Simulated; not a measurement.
# CrF6K2Na, r2SCAN: a self-consistent calculation at fixed positions

Program: an electronic-structure code (development build), plane waves with its own PAW datasets. The cell is disordered. It was generated, and needn't be a real material.

## Input

Lengths are in Å, energies in eV and positions fractional. Keys for the starting density, mixing and convergence are left out.

```yaml
crystal:
  lattice:
    - [5.512029, -1.283878, -0.01846]
    - [0.709489, 4.434615, 0.932549]
    - [-0.088315, -0.187256, 5.637046]
  atoms:
    - { symbol: Cr, position: [0.563547, 0.739247, 0.911766] }
    - { symbol: F, position: [0.309263, 0.558846, 0.632734] }
    - { symbol: F, position: [0.037871, 0.576798, 0.434784] }
    - { symbol: F, position: [0.03604, 0.889826, 0.208138] }
    - { symbol: F, position: [0.767294, 0.748705, 0.229177] }
    - { symbol: F, position: [0.420847, 0.140281, 0.956544] }
    - { symbol: F, position: [0.667113, 0.317617, 0.863847] }
    - { symbol: K, position: [0.630417, 0.235609, 0.432876] }
    - { symbol: K, position: [0.076567, 0.43019, 0.026206] }
    - { symbol: Na, position: [0.121849, 0.010433, 0.632849] }
kpoints:
  mp_grid: { grid: [3, 4, 3], shift: [0.0, 0.0, 0.5] }
magnetization:
  spin_polarized: false
scf:
  occupations: { method: fermi_dirac }
  lower_state_search: "off"
hamiltonian:
  pseudopotentials: { kind: paw }
  xc: r2scan
basis:
  ecutwfc: 500
```

## Result

- Free energy: -12806.9798 eV per cell, -1280.6980 eV per atom (its zero depends on the PAW datasets)
- Energy extrapolated to zero smearing: -12806.8645 eV per cell
- Valence electrons: 83
- k-points at the start of the run: 19
- Spin: not polarised

Electrons near each atom are the smooth valence density's integral over a sphere (radii in Å: Cr 1.40, F 0.96, K 1.40, Na 1.40). The spheres may overlap, only waves up to 11 Å⁻¹ are summed, and the values aren't ionic charges.

| Atom | Electrons |
|---|---|
| Cr 1 | 12.88 |
| F 2 | 6.69 |
| F 3 | 6.73 |
| F 4 | 6.73 |
| F 5 | 6.72 |
| F 6 | 6.77 |
| F 7 | 6.78 |
| K 8 | 7.87 |
| K 9 | 7.97 |
| Na 10 | 8.21 |

Long-wave Fourier components of the smooth valence density, as its integral over the cell times exp(-iG·r), in electrons:

| h k l | d, Å | Re | Im |
|---|---|---|---|
| 1 0 0 | 5.646 | -1.74 | 0.97 |
| 0 0 1 | 5.560 | 8.19 | 4.14 |
| 0 1 0 | 4.511 | -4.16 | 6.32 |
| 1 0 1 | 3.963 | -4.13 | -8.45 |
| 1 0 -1 | 3.960 | -20.2 | 20.9 |
| 0 1 1 | 3.833 | 7.38 | -0.01 |
| 1 -1 0 | 3.648 | 0.86 | -5.77 |
| 1 1 0 | 3.412 | -1.06 | 3.67 |
| 1 -1 -1 | 3.260 | 11.2 | 6.40 |
| 0 1 -1 | 3.246 | -5.34 | 3.10 |
| 1 1 1 | 3.089 | -3.10 | -1.70 |
| 1 -1 1 | 2.876 | -2.12 | 3.76 |
| 2 0 0 | 2.823 | 9.35 | -21.7 |
| 0 0 2 | 2.780 | 8.18 | 5.91 |

This state isn't known to be the ground state.
